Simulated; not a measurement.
# Sc2Si4, a composed functional: a self-consistent calculation at fixed positions

Program: an electronic-structure code (development build), plane waves with its own PAW datasets. The cell is strained, with displaced atoms. It was generated, and needn't be a real material.

## Input

Lengths are in Å, energies in eV and positions fractional. Keys for the starting density, mixing and convergence are left out.

```yaml
crystal:
  lattice:
    - [3.759644, -0.008761, -4.013292]
    - [-1.775596, 3.225499, 0.105558]
    - [3.314199, -0.007718, 3.592766]
  atoms:
    - { symbol: Sc, position: [0.001582, 0.995038, 0.012148] }
    - { symbol: Sc, position: [0.488612, 0.924101, 0.473444] }
    - { symbol: Si, position: [0.421015, 0.625962, 0.891943] }
    - { symbol: Si, position: [0.896939, 0.677022, 0.410733] }
    - { symbol: Si, position: [0.050796, 0.306518, 0.570085] }
    - { symbol: Si, position: [0.602604, 0.353456, 0.121603] }
kpoints:
  mp_grid: { grid: [2, 4, 3], shift: [0, 0, 0] }
magnetization:
  spin_polarized: false
scf:
  occupations: { method: fermi_dirac }
hamiltonian:
  pseudopotentials: { kind: paw }
  xc:
    exchange: pbe
    correlation: pbe
    exx: { coeff: 0.414, omega: 0.212 }
basis:
  ecutwfc: 420
```

## Result

The hybrid ran on the mesh above. Its free energy and density were then corrected to a 4×6×4 mesh, by adding the change that a PBE run showed between the two meshes.

- Free energy: -6816.5881 eV per cell, -1136.0980 eV per atom (its zero depends on the PAW datasets)
- Valence electrons: 38
- k-points at the start of the run: 14
- Spin: not polarised

Electrons near each atom are the smooth valence density's integral over a sphere (radii in Å: Sc 1.40, Si 1.40). The spheres may overlap, only waves up to 11 Å⁻¹ are summed, and the values aren't ionic charges.

| Atom | Electrons |
|---|---|
| Sc 1 | 9.74 |
| Sc 2 | 9.81 |
| Si 3 | 4.11 |
| Si 4 | 4.77 |
| Si 5 | 4.37 |
| Si 6 | 4.51 |

Long-wave Fourier components of the smooth valence density, as its integral over the cell times exp(-iG·r), in electrons:

| h k l | d, Å | Re | Im |
|---|---|---|---|
| 1 0 0 | 5.040 | 0.20 | 0.40 |
| 0 0 1 | 4.555 | -0.56 | -2.51 |
| 1 0 -1 | 3.783 | 7.59 | -0.50 |
| 1 -1 0 | 3.387 | 1.31 | 2.46 |
| 0 1 -1 | 3.228 | -0.01 | -1.39 |
| 0 1 0 | 3.221 | 9.71 | 3.17 |
| 1 -1 1 | 3.094 | 9.97 | -2.32 |
| 1 0 1 | 3.082 | 10.7 | 0.73 |
| 2 -1 0 | 2.526 | 11.6 | -1.95 |
| 2 0 0 | 2.520 | 11.7 | 0.80 |
| 1 1 -1 | 2.453 | 10.9 | 2.50 |
| 1 -1 -1 | 2.453 | 10.7 | -2.65 |
| 2 0 -1 | 2.424 | 0.02 | 0.08 |
| 1 1 0 | 2.329 | 0.88 | -2.72 |

This state isn't known to be the ground state.
